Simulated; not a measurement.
# Ca4Te4Mg4Ge2, r2SCAN: a self-consistent calculation at fixed positions

Program: an electronic-structure code (development build), plane waves with its own PAW datasets. The cell is a known structure type with other elements put in, at an estimated volume. It was generated, and needn't be a real material.

## Input

Lengths are in Å, energies in eV and positions fractional. Keys for the starting density, mixing and convergence are left out.

```yaml
crystal:
  lattice:
    - [6.715258, 0.0, 0.0]
    - [0.0, 6.595742, 0.0]
    - [-2.692973, 0.0, 8.079837]
  atoms:
    - { symbol: Ca, position: [0.24439, 0.25, 0.06045] }
    - { symbol: Ca, position: [0.75561, 0.75, 0.93955] }
    - { symbol: Te, position: [0.62101, 0.25, 0.41838] }
    - { symbol: Te, position: [0.37899, 0.75, 0.58162] }
    - { symbol: Mg, position: [0.00214, 0.49511, 0.23956] }
    - { symbol: Mg, position: [0.99786, 0.99511, 0.76044] }
    - { symbol: Mg, position: [0.99786, 0.50489, 0.76044] }
    - { symbol: Mg, position: [0.00214, 0.00489, 0.23956] }
    - { symbol: Ge, position: [0.7862, 0.25, 0.70409] }
    - { symbol: Ge, position: [0.2138, 0.75, 0.29591] }
    - { symbol: Ca, position: [0.21461, 0.25, 0.55179] }
    - { symbol: Ca, position: [0.78539, 0.75, 0.44821] }
    - { symbol: Te, position: [0.59793, 0.25, 0.88679] }
    - { symbol: Te, position: [0.40207, 0.75, 0.11321] }
kpoints:
  mp_grid: { grid: [3, 3, 3], shift: [0.5, 0.5, 0.5] }
magnetization:
  spin_polarized: false
scf:
  occupations: { method: fermi_dirac }
  lower_state_search: "off"
hamiltonian:
  pseudopotentials: { kind: paw }
  xc: r2scan
basis:
  ecutwfc: 500
```

## Result

- Free energy: -51572.9985 eV per cell, -3683.7856 eV per atom (its zero depends on the PAW datasets)
- Energy extrapolated to zero smearing: -51572.8586 eV per cell
- Valence electrons: 172
- k-points at the start of the run: 10
- Spin: not polarised

Electrons near each atom are the smooth valence density's integral over a sphere (radii in Å: Ca 1.40, Te 1.40, Mg 1.40, Ge 1.40). The spheres may overlap, only waves up to 11 Å⁻¹ are summed, and the values aren't ionic charges.

| Atom | Electrons |
|---|---|
| Ca 1 | 8.44 |
| Ca 2 | 8.44 |
| Te 3 | 14.27 |
| Te 4 | 14.27 |
| Mg 5 | 9.27 |
| Mg 6 | 9.27 |
| Mg 7 | 9.27 |
| Mg 8 | 9.27 |
| Ge 9 | 13.80 |
| Ge 10 | 13.80 |
| Ca 11 | 8.46 |
| Ca 12 | 8.46 |
| Te 13 | 14.29 |
| Te 14 | 14.29 |

Long-wave Fourier components of the smooth valence density, as its integral over the cell times exp(-iG·r), in electrons:

| h k l | d, Å | Re | Im |
|---|---|---|---|
| 0 0 1 | 8.080 | -8.70 | 0.00 |
| 1 0 0 | 6.371 | 3.10 | 0.00 |
| 1 0 -1 | 6.011 | 24.2 | 0.00 |
| 0 1 1 | 5.109 | 25.6 | 0.00 |
| 0 1 -1 | 5.109 | -25.6 | 0.00 |
| 1 1 0 | 4.582 | 25.1 | 0.00 |
| 1 -1 0 | 4.582 | -25.1 | 0.00 |
| 1 1 -1 | 4.443 | -10.9 | 0.00 |
| 1 -1 -1 | 4.443 | 10.9 | 0.00 |
| 1 0 1 | 4.375 | -25.3 | 0.00 |
| 0 0 2 | 4.040 | -14.3 | 0.00 |
| 1 0 -2 | 4.038 | -12.2 | 0.00 |
| 1 1 1 | 3.646 | -8.99 | 0.00 |
| 1 -1 1 | 3.646 | 8.99 | 0.00 |

This state isn't known to be the ground state.
